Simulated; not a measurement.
# Pb4Br4F4, PBE: a self-consistent calculation at fixed positions

Program: an electronic-structure code (development build), plane waves with its own PAW datasets. The cell is a slab in vacuum. It was generated, and needn't be a real material.

## Input

Lengths are in Å, energies in eV and positions fractional. Keys for the starting density, mixing and convergence are left out.

```yaml
crystal:
  lattice:
    - [7.611979, 0.0, 0.0]
    - [-0.0759, -4.117504, 0.0]
    - [0.0, 0.0, 20.50287838]
  atoms:
    - { symbol: Pb, position: [0.195905, 0.002509, 0.35093123] }
    - { symbol: Pb, position: [0.201058, 0.956949, 0.55068043] }
    - { symbol: Pb, position: [0.80852, 0.47427, 0.44775815] }
    - { symbol: Pb, position: [0.823458, 0.446448, 0.65081805] }
    - { symbol: Br, position: [0.645486, 0.984656, 0.35155914] }
    - { symbol: Br, position: [0.656694, 0.943065, 0.55250069] }
    - { symbol: Br, position: [0.349396, 0.483316, 0.455283] }
    - { symbol: Br, position: [0.358898, 0.446721, 0.64810353] }
    - { symbol: F, position: [0.005893, 0.511868, 0.34918195] }
    - { symbol: F, position: [0.003641, 0.475761, 0.55101777] }
    - { symbol: F, position: [0.00422, 0.991428, 0.45022385] }
    - { symbol: F, position: [0.008932, 0.926508, 0.65053249] }
kpoints:
  mp_grid: { grid: [3, 5, 1], shift: [0.0, 0.5, 0.0] }
magnetization:
  spin_polarized: false
scf:
  occupations: { method: fermi_dirac }
hamiltonian:
  pseudopotentials: { kind: paw }
  xc: pbe
basis:
  ecutwfc: 420
efield:
  axis: 3
  dipole_correction: true
  amplitude: -0.277
```

## Result

- Free energy: -61999.0538 eV per cell, -5166.5878 eV per atom (its zero depends on the PAW datasets)
- Energy extrapolated to zero smearing: -61999.0538 eV per cell
- Valence electrons: 112
- k-points at the start of the run: 8
- Spin: not polarised

Electrons near each atom are the smooth valence density's integral over a sphere (radii in Å: Pb 1.40, Br 1.40, F 0.96). The spheres may overlap, only waves up to 11 Å⁻¹ are summed, and the values aren't ionic charges.

| Atom | Electrons |
|---|---|
| Pb 1 | 11.69 |
| Pb 2 | 11.79 |
| Pb 3 | 11.76 |
| Pb 4 | 11.71 |
| Br 5 | 6.04 |
| Br 6 | 6.06 |
| Br 7 | 6.08 |
| Br 8 | 6.05 |
| F 9 | 6.64 |
| F 10 | 6.68 |
| F 11 | 6.67 |
| F 12 | 6.65 |

Long-wave Fourier components of the smooth valence density, as the integral over the cell of the density times exp(-iG·r), in electrons:

| h k l | d, Å | Re | Im |
|---|---|---|---|
| 0 0 1 | 20.503 | -85.0 | 0.41 |
| 0 0 2 | 10.251 | 26.4 | -0.40 |
| 1 0 0 | 7.611 | 30.0 | -1.55 |
| 1 0 1 | 7.135 | -28.3 | 1.96 |
| 1 0 -1 | 7.135 | -17.2 | 0.60 |
| 0 0 3 | 6.834 | 18.3 | 0.09 |
| 1 0 2 | 6.111 | 10.2 | -1.19 |
| 1 0 -2 | 6.111 | 3.10 | -0.11 |
| 0 0 4 | 5.126 | -23.3 | 0.07 |
| 1 0 3 | 5.085 | 12.6 | -0.26 |
| 1 0 -3 | 5.085 | -0.22 | 0.49 |
| 1 0 4 | 4.251 | -24.6 | 1.11 |
| 1 0 -4 | 4.251 | 9.50 | -1.35 |
| 0 1 0 | 4.117 | -0.30 | 0.39 |

This state isn't known to be the ground state.
